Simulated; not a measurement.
# Y2Si4, r2SCAN: a self-consistent calculation at fixed positions

Program: an electronic-structure code (development build), plane waves with its own PAW datasets. The cell is strained, with displaced atoms. It was generated, and needn't be a real material.

## Input

Lengths are in Å, energies in eV and positions fractional. Keys for the starting density, mixing and convergence are left out.

```yaml
crystal:
  lattice:
    - [5.733413, 3.35246, -0.042012]
    - [-1.815722, 3.187195, -0.000501]
    - [-0.022436, -0.013578, 4.15778]
  atoms:
    - { symbol: "Y", position: [0.00429, 0.000502, 0.0129] }
    - { symbol: "Y", position: [0.505105, 0.484584, 0.004838] }
    - { symbol: Si, position: [0.166461, 0.49115, 0.495786] }
    - { symbol: Si, position: [0.672348, 0.995934, 0.507614] }
    - { symbol: Si, position: [0.335005, 0.988982, 0.476714] }
    - { symbol: Si, position: [0.834524, 0.497999, 0.485863] }
kpoints:
  mp_grid: { grid: [3, 5, 4], shift: [0.5, 0.5, 0.0] }
magnetization:
  spin_polarized: false
scf:
  occupations: { method: fermi_dirac }
  lower_state_search: "off"
hamiltonian:
  pseudopotentials: { kind: paw }
  xc: r2scan
basis:
  ecutwfc: 500
```

## Result

- Free energy: -10277.6484 eV per cell, -1712.9414 eV per atom (its zero depends on the PAW datasets)
- Energy extrapolated to zero smearing: -10277.5899 eV per cell
- Valence electrons: 38
- k-points at the start of the run: 31
- Spin: not polarised

Electrons near each atom are the smooth valence density's integral over a sphere (radii in Å: Y 1.40, Si 1.40). The spheres may overlap, only waves up to 11 Å⁻¹ are summed, and the values aren't ionic charges.

| Atom | Electrons |
|---|---|
| Y 1 | 9.05 |
| Y 2 | 9.04 |
| Si 3 | 4.13 |
| Si 4 | 4.14 |
| Si 5 | 4.10 |
| Si 6 | 4.17 |

Long-wave Fourier components of the smooth valence density, as its integral over the cell times exp(-iG·r), in electrons:

| h k l | d, Å | Re | Im |
|---|---|---|---|
| 1 0 0 | 6.641 | 0.10 | 0.11 |
| 0 0 1 | 4.157 | 5.90 | -1.28 |
| 0 1 0 | 3.668 | 0.04 | -0.61 |
| 1 0 -1 | 3.544 | 0.13 | 0.32 |
| 1 0 1 | 3.504 | -0.28 | -0.35 |
| 2 0 0 | 3.320 | 8.81 | -0.62 |
| 1 1 0 | 3.226 | 8.66 | 0.12 |
| 1 -1 0 | 3.196 | 8.58 | -0.72 |
| 0 1 -1 | 2.751 | 0.03 | -0.27 |
| 0 1 1 | 2.750 | 0.01 | -0.72 |
| 2 0 -1 | 2.611 | 10.0 | -0.12 |
| 2 0 1 | 2.579 | 10.1 | -0.95 |
| 1 1 -1 | 2.557 | 9.88 | 0.59 |
| 1 1 1 | 2.541 | 9.42 | -0.24 |

This state isn't known to be the ground state.
